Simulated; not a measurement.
# ZrS6Cs2, PBE with spin-orbit coupling: a self-consistent calculation at fixed positions

Program: an electronic-structure code (development build), plane waves with its own PAW datasets. The cell is a known structure type with other elements put in, at an estimated volume. It was generated, and needn't be a real material.

## Input

Lengths are in Å, energies in eV and positions fractional. Keys for the starting density, mixing and convergence are left out.

```yaml
crystal:
  lattice:
    - [3.541221, 6.133572, 0.0]
    - [-3.541221, 6.133572, 0.0]
    - [0.0, 0.0, 5.535575]
  atoms:
    - { symbol: Zr, position: [0.0, 0.0, 0.0] }
    - { symbol: S, position: [0.16, 0.68, 0.198] }
    - { symbol: S, position: [0.16, 0.16, 0.198] }
    - { symbol: S, position: [0.68, 0.16, 0.198] }
    - { symbol: S, position: [0.84, 0.32, 0.802] }
    - { symbol: S, position: [0.32, 0.84, 0.802] }
    - { symbol: S, position: [0.84, 0.84, 0.802] }
    - { symbol: Cs, position: [0.3333, 0.3334, 0.692] }
    - { symbol: Cs, position: [0.6667, 0.6666, 0.308] }
kpoints:
  mp_grid: { grid: [3, 3, 3], shift: [0.0, 0.0, 0.5] }
magnetization:
  noncollinear: true
  spin_orbit: true
scf:
  occupations: { method: gaussian, width: 0.0139 }
hamiltonian:
  pseudopotentials: { kind: paw_fr }
  xc: pbe
basis:
  ecutwfc: 420
```

## Result

- Free energy: -20947.0824 eV per cell, -2327.4536 eV per atom (its zero depends on the PAW datasets)
- Energy extrapolated to zero smearing: -20947.0815 eV per cell
- Valence electrons: 66
- k-points at the start of the run: 10
- Spin: spinor wavefunctions, with every site's spin moment under 0.01 μB

Electrons near each atom are the smooth valence density's integral over a sphere (radii in Å: Zr 1.40, S 1.32, Cs 1.40). The spheres may overlap, only waves up to 11 Å⁻¹ are summed, and the values aren't ionic charges.

| Atom | Electrons |
|---|---|
| Zr 1 | 11.25 |
| S 2 | 5.25 |
| S 3 | 5.25 |
| S 4 | 5.25 |
| S 5 | 5.25 |
| S 6 | 5.25 |
| S 7 | 5.25 |
| Cs 8 | 6.71 |
| Cs 9 | 6.71 |

Long-wave Fourier components of the smooth valence density, as its integral over the cell times exp(-iG·r), in electrons:

| h k l | d, Å | Re | Im |
|---|---|---|---|
| 0 1 0 | 6.134 | 9.59 | 0.00 |
| 1 0 0 | 6.134 | 9.60 | 0.00 |
| 1 1 0 | 6.134 | 9.60 | 0.00 |
| 0 0 1 | 5.536 | 14.1 | 0.00 |
| 0 1 1 | 4.109 | 13.3 | 0.00 |
| 0 1 -1 | 4.109 | 9.23 | 0.00 |
| 1 0 1 | 4.109 | 13.3 | 0.00 |
| 1 0 -1 | 4.109 | 9.22 | 0.00 |
| 1 1 1 | 4.109 | 9.22 | 0.00 |
| 1 1 -1 | 4.109 | 13.3 | 0.00 |
| 1 2 0 | 3.541 | 8.68 | 0.00 |
| 1 -1 0 | 3.541 | 8.68 | 0.00 |
| 2 1 0 | 3.541 | 8.68 | 0.00 |
| 0 2 0 | 3.067 | -5.01 | 0.00 |

A later search on this cell and these settings reached a state 19 meV per atom lower, so the state above isn't the ground state.
